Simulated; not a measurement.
# FeO3La, r2SCAN +U: a self-consistent calculation at fixed positions

Program: an electronic-structure code (development build), plane waves with its own PAW datasets. The cell is strained, with displaced atoms. It was generated, and needn't be a real material.

## Input

Lengths are in Å, energies in eV and positions fractional. Keys for the starting density, mixing and convergence are left out.

```yaml
crystal:
  lattice:
    - [3.804321, 0.058228, 0.000903]
    - [0.058228, 3.79882, -0.031411]
    - [0.000903, -0.031411, 3.798108]
  atoms:
    - { symbol: Fe, position: [0.509676, 0.502984, 0.503789] }
    - { symbol: O, position: [0.493368, 0.503619, 0.000326] }
    - { symbol: O, position: [0.998695, 0.493719, 0.50509] }
    - { symbol: O, position: [0.503569, 0.002531, 0.503801] }
    - { symbol: La, position: [0.005929, 0.995557, 0.998847] }
kpoints:
  mp_grid: { grid: [5, 5, 5], shift: [0.5, 0.5, 0.5] }
magnetization:
  spin_polarized: false
scf:
  occupations: { method: cold, width: 0.016 }
  lower_state_search: "off"
hamiltonian:
  pseudopotentials: { kind: paw }
  xc: r2scan
  hubbard:
    projectors: all-electron-ortho-atomic
    sites: [{ species: La, l: f, u_eff: 7.93 }]
basis:
  ecutwfc: 500
```

## Result

- Free energy: -12460.2234 eV per cell, -2492.0447 eV per atom (its zero depends on the PAW datasets)
- Energy extrapolated to zero smearing: -12460.2234 eV per cell
- Valence electrons: 45
- k-points at the start of the run: 63
- Spin: not polarised

Electrons near each atom are the smooth valence density's integral over a sphere (radii in Å: Fe 1.40, O 0.95, La 1.40). The spheres may overlap, only waves up to 11 Å⁻¹ are summed, and the values aren't ionic charges.

| Atom | Electrons |
|---|---|
| Fe 1 | 17.15 |
| O 2 | 5.79 |
| O 3 | 5.79 |
| O 4 | 5.79 |
| La 5 | 8.07 |

Eigenvalues of the Hubbard occupation matrices (for one spin):

- La 5 4f: 0.00 0.01 0.01 0.01 0.01 0.01 0.01

Long-wave Fourier components of the smooth valence density, as the integral over the cell of the density times exp(-iG·r), in electrons:

| h k l | d, Å | Re | Im |
|---|---|---|---|
| 1 0 0 | 3.803 | -12.2 | 0.51 |
| 0 0 1 | 3.798 | -12.2 | 0.62 |
| 0 1 0 | 3.797 | -12.2 | 0.23 |
| 1 1 0 | 2.729 | 9.75 | -0.85 |
| 0 1 -1 | 2.708 | 9.69 | 0.48 |
| 1 0 1 | 2.688 | 9.58 | -1.26 |
| 1 0 -1 | 2.686 | 9.61 | -0.89 |
| 0 1 1 | 2.663 | 9.52 | -0.04 |
| 1 -1 0 | 2.647 | 9.44 | -0.22 |
| 1 1 -1 | 2.228 | 3.30 | 0.80 |
| 1 1 1 | 2.204 | 3.22 | 0.85 |
| 1 -1 1 | 2.184 | 3.08 | 0.39 |
| 1 -1 -1 | 2.159 | 2.94 | 0.33 |
| 2 0 0 | 1.901 | 17.4 | -0.89 |

This state isn't known to be the ground state. Spin polarisation was switched off, and a magnetic state may lie much lower.
